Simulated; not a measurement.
# Se4Au4Sb4, a composed functional: a self-consistent calculation at fixed positions

Program: an electronic-structure code (development build), plane waves with its own PAW datasets. The cell is a known structure type with other elements put in, then strained and with its atoms displaced. It was generated, and needn't be a real material.

## Input

Lengths are in Å, energies in eV and positions fractional. Keys for the starting density, mixing and convergence are left out.

```yaml
crystal:
  lattice:
    - [7.894826, -0.163303, 0.023205]
    - [-0.077393, 3.95286, 0.12804]
    - [-0.563664, 0.310288, 9.452359]
  atoms:
    - { symbol: Se, position: [0.055747, 0.068987, 0.181805] }
    - { symbol: Se, position: [0.377535, 0.508032, 0.285509] }
    - { symbol: Se, position: [0.91101, 0.916455, 0.813755] }
    - { symbol: Se, position: [0.599616, 0.48752, 0.696219] }
    - { symbol: Au, position: [0.273699, 0.429997, 0.930166] }
    - { symbol: Au, position: [0.25039, 0.975309, 0.615063] }
    - { symbol: Au, position: [0.741045, 0.600461, 0.094182] }
    - { symbol: Au, position: [0.782951, 0.050834, 0.441541] }
    - { symbol: Sb, position: [0.351766, 0.115157, 0.1381] }
    - { symbol: Sb, position: [0.120912, 0.588595, 0.346954] }
    - { symbol: Sb, position: [0.652017, 0.834802, 0.872234] }
    - { symbol: Sb, position: [0.861457, 0.334705, 0.618002] }
kpoints:
  mp_grid: { grid: [3, 5, 2], shift: [0.0, 0.5, 0.5] }
magnetization:
  spin_polarized: false
scf:
  occupations: { method: fermi_dirac, width: 0.0679 }
  lower_state_search: "off"
hamiltonian:
  pseudopotentials: { kind: paw }
  xc: { exchange: r2scan, correlation: pbe }
basis:
  ecutwfc: 500
```

## Result

- Free energy: -100537.3620 eV per cell, -8378.1135 eV per atom (its zero depends on the PAW datasets)
- Energy extrapolated to zero smearing: -100537.3553 eV per cell
- Valence electrons: 200
- k-points at the start of the run: 15
- Spin: not polarised

Electrons near each atom are the smooth valence density's integral over a sphere (radii in Å: Se 1.40, Au 1.40, Sb 1.40). The spheres may overlap, only waves up to 11 Å⁻¹ are summed, and the values aren't ionic charges.

| Atom | Electrons |
|---|---|
| Se 1 | 15.38 |
| Se 2 | 15.85 |
| Se 3 | 15.58 |
| Se 4 | 15.52 |
| Au 5 | 17.93 |
| Au 6 | 17.65 |
| Au 7 | 17.95 |
| Au 8 | 18.16 |
| Sb 9 | 13.75 |
| Sb 10 | 13.42 |
| Sb 11 | 13.83 |
| Sb 12 | 13.80 |

Long-wave Fourier components of the smooth valence density, as its integral over the cell times exp(-iG·r), in electrons:

| h k l | d, Å | Re | Im |
|---|---|---|---|
| 0 0 1 | 9.439 | 5.23 | 0.25 |
| 1 0 0 | 7.878 | 6.47 | 2.10 |
| 1 0 -1 | 6.218 | 13.8 | 0.28 |
| 1 0 1 | 5.892 | -35.9 | -10.1 |
| 0 0 2 | 4.720 | -16.5 | -11.2 |
| 1 0 -2 | 4.150 | 2.04 | 6.87 |
| 1 0 2 | 3.954 | -0.66 | 12.5 |
| 0 1 0 | 3.944 | -0.62 | -0.74 |
| 2 0 0 | 3.939 | -43.1 | 12.2 |
| 0 1 1 | 3.725 | -15.7 | 16.4 |
| 2 0 -1 | 3.708 | -4.08 | 2.07 |
| 1 -1 0 | 3.580 | 39.0 | 6.11 |
| 2 0 1 | 3.567 | 4.22 | -7.14 |
| 0 1 -1 | 3.559 | -3.50 | 2.54 |

This state isn't known to be the ground state.
